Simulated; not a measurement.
# Ba2Ni2P2Cl2, PBEsol: a self-consistent calculation at fixed positions

Program: an electronic-structure code (development build), plane waves with its own PAW datasets. The cell is a known structure type with other elements put in, at an estimated volume. It was generated, and needn't be a real material.

## Input

Lengths are in Å, energies in eV and positions fractional. Keys for the starting density, mixing and convergence are left out.

```yaml
crystal:
  lattice:
    - [4.402798, 0.0, 0.0]
    - [0.0, 4.402798, 0.0]
    - [0.0, 0.0, 10.018225]
  atoms:
    - { symbol: Ba, position: [0.25, 0.25, 0.33177] }
    - { symbol: Ba, position: [0.75, 0.75, 0.66823] }
    - { symbol: Ni, position: [0.25, 0.75, 0.0], spin: 2, spin_axis: [1.0, 0.0, 0.0] }
    - { symbol: Ni, position: [0.75, 0.25, 0.0], spin: 2, spin_axis: [-0.5, 0.86602, 0.0] }
    - { symbol: P, position: [0.75, 0.75, 0.1491] }
    - { symbol: P, position: [0.25, 0.25, 0.8509] }
    - { symbol: Cl, position: [0.25, 0.75, 0.5] }
    - { symbol: Cl, position: [0.75, 0.25, 0.5] }
kpoints:
  mp_grid: { grid: [4, 4, 2], shift: [0.5, 0.5, 0.5] }
magnetization:
  noncollinear: true
  spin_orbit: false
scf:
  occupations: { method: fermi_dirac }
hamiltonian:
  pseudopotentials: { kind: paw }
  xc: pbesol
basis:
  ecutwfc: 420
```

## Result

- Free energy: -26943.0919 eV per cell, -3367.8865 eV per atom (its zero depends on the PAW datasets)
- Energy extrapolated to zero smearing: -26942.9701 eV per cell
- Valence electrons: 80
- k-points at the start of the run: 3
- Spin: spinor wavefunctions
- Total spin moment of the cell: about (0.1, 0.1, 0.0) μB

Electrons near each atom are the smooth valence density's integral over a sphere (radii in Å: Ba 1.40, Ni 1.38, P 1.39, Cl 1.28). The spheres may overlap, only waves up to 11 Å⁻¹ are summed, and the values aren't ionic charges. The spin moments are the program's own, under a smooth weight round each atom that overlaps its neighbours', so an atom can show some of a neighbour's spin and they needn't add up to the total.

| Atom | Electrons | Spin moment (x, y, z), μB |
|---|---|---|
| Ba 1 | 7.46 | 0.00, 0.00, 0.00 |
| Ba 2 | 7.46 | 0.00, 0.00, 0.00 |
| Ni 3 | 17.13 | 0.02, 0.04, 0.00 |
| Ni 4 | 17.13 | 0.02, 0.04, 0.00 |
| P 5 | 4.16 | 0.00, 0.01, 0.00 |
| P 6 | 4.16 | 0.00, 0.01, 0.00 |
| Cl 7 | 6.40 | 0.00, 0.00, 0.00 |
| Cl 8 | 6.40 | 0.00, 0.00, 0.00 |

Long-wave Fourier components of the smooth valence density, as its integral over the cell times exp(-iG·r), in electrons:

| h k l | d, Å | Re | Im |
|---|---|---|---|
| 0 0 1 | 10.018 | 18.6 | 0.00 |
| 0 0 2 | 5.009 | 34.4 | 0.00 |
| 0 1 1 | 4.031 | -4.54 | 0.00 |
| 0 1 -1 | 4.031 | 4.54 | 0.00 |
| 1 0 1 | 4.031 | -4.54 | 0.00 |
| 1 0 -1 | 4.031 | 4.54 | 0.00 |
| 0 0 3 | 3.339 | 24.3 | 0.00 |
| 0 1 2 | 3.307 | 10.9 | 0.00 |
| 0 1 -2 | 3.307 | -10.9 | 0.00 |
| 1 0 2 | 3.307 | 10.9 | 0.00 |
| 1 0 -2 | 3.307 | -10.9 | 0.00 |
| 1 1 0 | 3.113 | 23.9 | 0.00 |
| 1 -1 0 | 3.113 | -23.9 | 0.00 |
| 1 1 1 | 2.973 | 21.4 | 0.00 |

This state isn't known to be the ground state.
